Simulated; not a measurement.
# YDyC4Ni2, a composed functional: a self-consistent calculation at fixed positions

Program: an electronic-structure code (development build), plane waves with its own PAW datasets. The cell is a crystal's, with a point defect. It was generated, and needn't be a real material.

## Input

Lengths are in Å, energies in eV and positions fractional. Keys for the starting density, mixing and convergence are left out.

```yaml
crystal:
  lattice:
    - [-7.006678, -0.029528, 0.039317]
    - [-0.025985, -2.157199, 2.97757]
    - [-0.007322, 2.234946, 3.035577]
  atoms:
    - { symbol: "Y", position: [0.008553, 0.984961, 0.001436] }
    - { symbol: Dy, position: [0.518604, 0.999148, 0.973286] }
    - { symbol: C, position: [0.251481, 0.133263, 0.451071] }
    - { symbol: C, position: [0.765408, 0.133626, 0.425582] }
    - { symbol: C, position: [0.250369, 0.468038, 0.135366] }
    - { symbol: C, position: [0.753426, 0.449239, 0.120362] }
    - { symbol: Ni, position: [0.254171, 0.613247, 0.628208] }
    - { symbol: Ni, position: [0.744206, 0.647558, 0.616376] }
kpoints:
  mp_grid: { grid: [3, 5, 5], shift: [0.5, 0.0, 0.0] }
magnetization:
  spin_polarized: false
scf:
  occupations: { method: fermi_dirac, width: 0.1408 }
  lower_state_search: "off"
hamiltonian:
  pseudopotentials: { kind: paw }
  xc: { exchange: rpw86, correlation: vwn5 }
total_charge: -1
basis:
  ecutwfc: 420
```

## Result

- Free energy: -27494.7092 eV per cell, -3436.8387 eV per atom (its zero depends on the PAW datasets)
- Energy extrapolated to zero smearing: -27494.1645 eV per cell
- Valence electrons: 84
- k-points at the start of the run: 38
- Spin: not polarised

Electrons near each atom are the smooth valence density's integral over a sphere (radii in Å: Y 1.40, Dy 1.40, C 1.06, Ni 1.38). The spheres may overlap, only waves up to 11 Å⁻¹ are summed, and the values aren't ionic charges.

| Atom | Electrons |
|---|---|
| Y 1 | 9.18 |
| Dy 2 | 18.26 |
| C 3 | 4.33 |
| C 4 | 4.56 |
| C 5 | 4.36 |
| C 6 | 4.48 |
| Ni 7 | 18.83 |
| Ni 8 | 18.93 |

Long-wave Fourier components of the smooth valence density, as its integral over the cell times exp(-iG·r), in electrons:

| h k l | d, Å | Re | Im |
|---|---|---|---|
| 1 0 0 | 7.006 | -9.29 | 1.57 |
| 0 0 1 | 3.591 | -1.98 | 16.8 |
| 2 0 0 | 3.503 | -20.2 | -3.56 |
| 0 1 0 | 3.502 | -1.14 | 16.5 |
| 1 0 -1 | 3.196 | -7.60 | 3.86 |
| 1 0 1 | 3.195 | -6.17 | -2.18 |
| 1 1 0 | 3.150 | -8.58 | 3.13 |
| 1 -1 0 | 3.116 | -5.06 | 3.88 |
| 0 1 1 | 3.006 | 8.73 | -20.1 |
| 1 1 1 | 2.774 | -6.69 | -1.87 |
| 1 -1 -1 | 2.751 | -7.63 | -0.43 |
| 2 0 -1 | 2.508 | 32.6 | 8.09 |
| 2 0 1 | 2.507 | 34.2 | -14.2 |
| 2 1 0 | 2.494 | 33.4 | -16.4 |

A later search on this cell and these settings reached a state 3.6 meV per atom lower, so the state above isn't the ground state.
